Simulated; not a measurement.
# Sc4Ga4Pd2, r2SCAN: a self-consistent calculation at fixed positions

Program: an electronic-structure code (development build), plane waves with its own PAW datasets. The cell is a known structure type with other elements put in, then strained and with its atoms displaced. It was generated, and needn't be a real material.

## Input

Lengths are in Å, energies in eV and positions fractional. Keys for the starting density, mixing and convergence are left out.

```yaml
crystal:
  lattice:
    - [7.11976, -0.017535, 0.013539]
    - [-0.017535, 7.067114, -0.01524]
    - [0.007408, -0.008339, 3.904931]
  atoms:
    - { symbol: Sc, position: [0.112904, 0.664989, 0.517188] }
    - { symbol: Sc, position: [0.291568, 0.194811, 0.426] }
    - { symbol: Sc, position: [0.785593, 0.314615, 0.5361] }
    - { symbol: Sc, position: [0.654187, 0.820557, 0.514953] }
    - { symbol: Ga, position: [0.353957, 0.815411, 0.971001] }
    - { symbol: Ga, position: [0.106286, 0.384179, 0.96449] }
    - { symbol: Ga, position: [0.62947, 0.149568, 0.976118] }
    - { symbol: Ga, position: [0.871924, 0.618246, 0.090997] }
    - { symbol: Pd, position: [0.009994, 0.00287, 0.031404] }
    - { symbol: Pd, position: [0.497603, 0.498563, 0.918666] }
kpoints:
  mp_grid: { grid: [3, 3, 5], shift: [0.5, 0.0, 0.5] }
magnetization:
  spin_polarized: false
scf:
  occupations: { method: fermi_dirac }
  lower_state_search: "off"
hamiltonian:
  pseudopotentials: { kind: paw }
  xc: r2scan
basis:
  ecutwfc: 500
```

## Result

- Free energy: -37700.0938 eV per cell, -3770.0094 eV per atom (its zero depends on the PAW datasets)
- Energy extrapolated to zero smearing: -37699.9949 eV per cell
- Valence electrons: 132
- k-points at the start of the run: 23
- Spin: not polarised

Electrons near each atom are the smooth valence density's integral over a sphere (radii in Å: Sc 1.40, Ga 1.40, Pd 1.40). The spheres may overlap, only waves up to 11 Å⁻¹ are summed, and the values aren't ionic charges.

| Atom | Electrons |
|---|---|
| Sc 1 | 9.62 |
| Sc 2 | 9.36 |
| Sc 3 | 9.57 |
| Sc 4 | 9.40 |
| Ga 5 | 12.12 |
| Ga 6 | 12.35 |
| Ga 7 | 12.25 |
| Ga 8 | 12.38 |
| Pd 9 | 17.12 |
| Pd 10 | 17.27 |

Long-wave Fourier components of the smooth valence density, as its integral over the cell times exp(-iG·r), in electrons:

| h k l | d, Å | Re | Im |
|---|---|---|---|
| 1 0 0 | 7.120 | 3.74 | 0.91 |
| 0 1 0 | 7.067 | -7.29 | 0.08 |
| 1 -1 0 | 5.028 | 0.97 | -1.31 |
| 1 1 0 | 5.003 | 6.93 | 0.34 |
| 0 0 1 | 3.905 | 35.3 | 4.03 |
| 2 0 0 | 3.560 | 10.9 | -8.56 |
| 0 2 0 | 3.534 | 0.15 | -2.62 |
| 1 0 1 | 3.429 | 1.66 | -14.9 |
| 0 1 -1 | 3.424 | -2.95 | 6.47 |
| 1 0 -1 | 3.418 | -0.02 | 8.14 |
| 0 1 1 | 3.412 | 0.85 | -6.99 |
| 2 -1 0 | 3.186 | 7.83 | -9.02 |
| 2 1 0 | 3.173 | -15.6 | 2.43 |
| 1 -2 0 | 3.171 | -0.52 | 4.02 |

This state isn't known to be the ground state.
